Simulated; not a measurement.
# Rb3Ga9, r2SCAN: a self-consistent calculation at fixed positions

Program: an electronic-structure code (development build), plane waves with its own PAW datasets. The cell is a known structure type with other elements put in, then strained and with its atoms displaced. It was generated, and needn't be a real material.

## Input

Lengths are in Å, energies in eV and positions fractional. Keys for the starting density, mixing and convergence are left out.

```yaml
crystal:
  lattice:
    - [-0.007044, 6.347955, -0.015295]
    - [6.317055, -0.007044, -0.008483]
    - [3.165507, 3.189391, -7.909222]
  atoms:
    - { symbol: Rb, position: [0.009021, 0.996832, 0.005931] }
    - { symbol: Ga, position: [0.600909, 0.249789, 0.794238] }
    - { symbol: Ga, position: [0.684027, 0.401856, 0.235114] }
    - { symbol: Ga, position: [0.60407, 0.888277, 0.792364] }
    - { symbol: Ga, position: [0.092676, 0.388657, 0.212756] }
    - { symbol: Ga, position: [0.513061, 0.452125, 0.002149] }
    - { symbol: Ga, position: [0.753399, 0.559064, 0.495836] }
    - { symbol: Ga, position: [0.418933, 0.208253, 0.555179] }
    - { symbol: Ga, position: [0.771461, 0.966307, 0.469247] }
    - { symbol: Ga, position: [0.008272, 0.227878, 0.539075] }
    - { symbol: Rb, position: [0.350181, 0.883031, 0.269275] }
    - { symbol: Rb, position: [0.141673, 0.674905, 0.731999] }
kpoints:
  mp_grid: { grid: [3, 3, 3], shift: [0.5, 0.5, 0.5] }
magnetization:
  spin_polarized: false
scf:
  occupations: { method: fermi_dirac }
  lower_state_search: "off"
hamiltonian:
  pseudopotentials: { kind: paw }
  xc: r2scan
basis:
  ecutwfc: 500
```

## Result

- Free energy: -43948.4230 eV per cell, -3662.3686 eV per atom (its zero depends on the PAW datasets)
- Energy extrapolated to zero smearing: -43948.4158 eV per cell
- Valence electrons: 144
- k-points at the start of the run: 14
- Spin: not polarised

Electrons near each atom are the smooth valence density's integral over a sphere (radii in Å: Rb 1.40, Ga 1.40). The spheres may overlap, only waves up to 11 Å⁻¹ are summed, and the values aren't ionic charges.

| Atom | Electrons |
|---|---|
| Rb 1 | 7.47 |
| Ga 2 | 12.13 |
| Ga 3 | 11.95 |
| Ga 4 | 12.07 |
| Ga 5 | 11.97 |
| Ga 6 | 11.99 |
| Ga 7 | 11.99 |
| Ga 8 | 11.95 |
| Ga 9 | 12.05 |
| Ga 10 | 12.02 |
| Rb 11 | 7.48 |
| Rb 12 | 7.45 |

Long-wave Fourier components of the smooth valence density, as the integral over the cell of the density times exp(-iG·r), in electrons:

| h k l | d, Å | Re | Im |
|---|---|---|---|
| 0 0 1 | 7.897 | -18.8 | 3.49 |
| 1 0 1 | 5.900 | -16.1 | -27.3 |
| 1 0 0 | 5.880 | -14.7 | 24.6 |
| 0 1 1 | 5.871 | -14.3 | 24.8 |
| 0 1 0 | 5.860 | -6.49 | -26.9 |
| 1 -1 0 | 4.483 | 2.48 | -5.21 |
| 1 1 1 | 4.473 | 0.52 | 2.54 |
| 1 0 2 | 4.062 | -5.96 | -2.40 |
| 0 1 2 | 4.050 | -8.60 | 4.14 |
| 1 0 -1 | 4.043 | -6.75 | 3.91 |
| 0 1 -1 | 4.039 | -5.64 | -10.6 |
| 0 0 2 | 3.949 | 4.98 | -3.52 |
| 1 -1 1 | 3.901 | 2.01 | -5.38 |
| 1 1 2 | 3.901 | 0.64 | 2.34 |

This state isn't known to be the ground state.
